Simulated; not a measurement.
# COH3Cl, a composed functional: a self-consistent calculation at fixed positions

Program: an electronic-structure code (development build), plane waves with its own PAW datasets. The system is an isolated atom, molecule or cluster in a periodic box.

## Input

Lengths are in Å, energies in eV and positions fractional. Keys for the starting density, mixing and convergence are left out.

```yaml
crystal:
  lattice:
    - [9.510766, 0.0, 0.0]
    - [0.0, 9.707348, 0.0]
    - [0.0, 0.0, 10.099251]
  atoms:
    - { symbol: C, position: [0.504110537, 0.461400556, 0.465547869] }
    - { symbol: O, position: [0.391260286, 0.45903362, 0.559552228] }
    - { symbol: H, position: [0.608739714, 0.441064522, 0.507149271] }
    - { symbol: Cl, position: [0.504783331, 0.616663067, 0.368461465] }
    - { symbol: H, position: [0.483489319, 0.383336933, 0.387650946] }
    - { symbol: H, position: [0.434124353, 0.511645691, 0.631538535] }
kpoints:
  mp_grid: { grid: [1, 1, 1], shift: [0.0, 0.0, 0.0] }
magnetization:
  spin_polarized: false
scf:
  occupations: { method: fermi_dirac }
  lower_state_search: "off"
hamiltonian:
  pseudopotentials: { kind: paw }
  xc: { exchange: r2scan, correlation: pbesol }
basis:
  ecutwfc: 500
```

## Result

- Free energy: -1957.4627 eV per cell, -326.2438 eV per atom (its zero depends on the PAW datasets)
- Energy extrapolated to zero smearing: -1957.4627 eV per cell
- Valence electrons: 20
- k-points at the start of the run: 1
- Spin: not polarised

Electrons near each atom are the smooth valence density's integral over a sphere (radii in Å: C 1.06, O 0.95, H 0.66, Cl 1.28). The spheres may overlap, only waves up to 11 Å⁻¹ are summed, and the values aren't ionic charges.

| Atom | Electrons |
|---|---|
| C 1 | 4.56 |
| O 2 | 5.96 |
| H 3 | 0.88 |
| Cl 4 | 6.37 |
| H 5 | 0.87 |
| H 6 | 1.04 |

Long-wave Fourier components of the smooth valence density, as its integral over the cell times exp(-iG·r), in electrons:

| h k l | d, Å | Re | Im |
|---|---|---|---|
| 0 0 1 | 10.099 | -16.0 | -3.51 |
| 0 1 0 | 9.707 | -16.7 | 1.17 |
| 1 0 0 | 9.511 | -17.3 | -3.39 |
| 0 1 1 | 6.999 | 16.6 | 2.06 |
| 0 1 -1 | 6.999 | 10.4 | -1.90 |
| 1 0 1 | 6.924 | 15.3 | 6.72 |
| 1 0 -1 | 6.924 | 12.0 | -0.73 |
| 1 1 0 | 6.794 | 13.3 | 1.85 |
| 1 -1 0 | 6.794 | 15.2 | 4.59 |
| 1 1 1 | 5.637 | -15.0 | -5.12 |
| 1 1 -1 | 5.637 | -6.43 | -0.15 |
| 1 -1 1 | 5.637 | -11.1 | -5.08 |
| 1 -1 -1 | 5.637 | -13.5 | -0.97 |
| 0 0 2 | 5.050 | 7.46 | 3.11 |

This state isn't known to be the ground state.
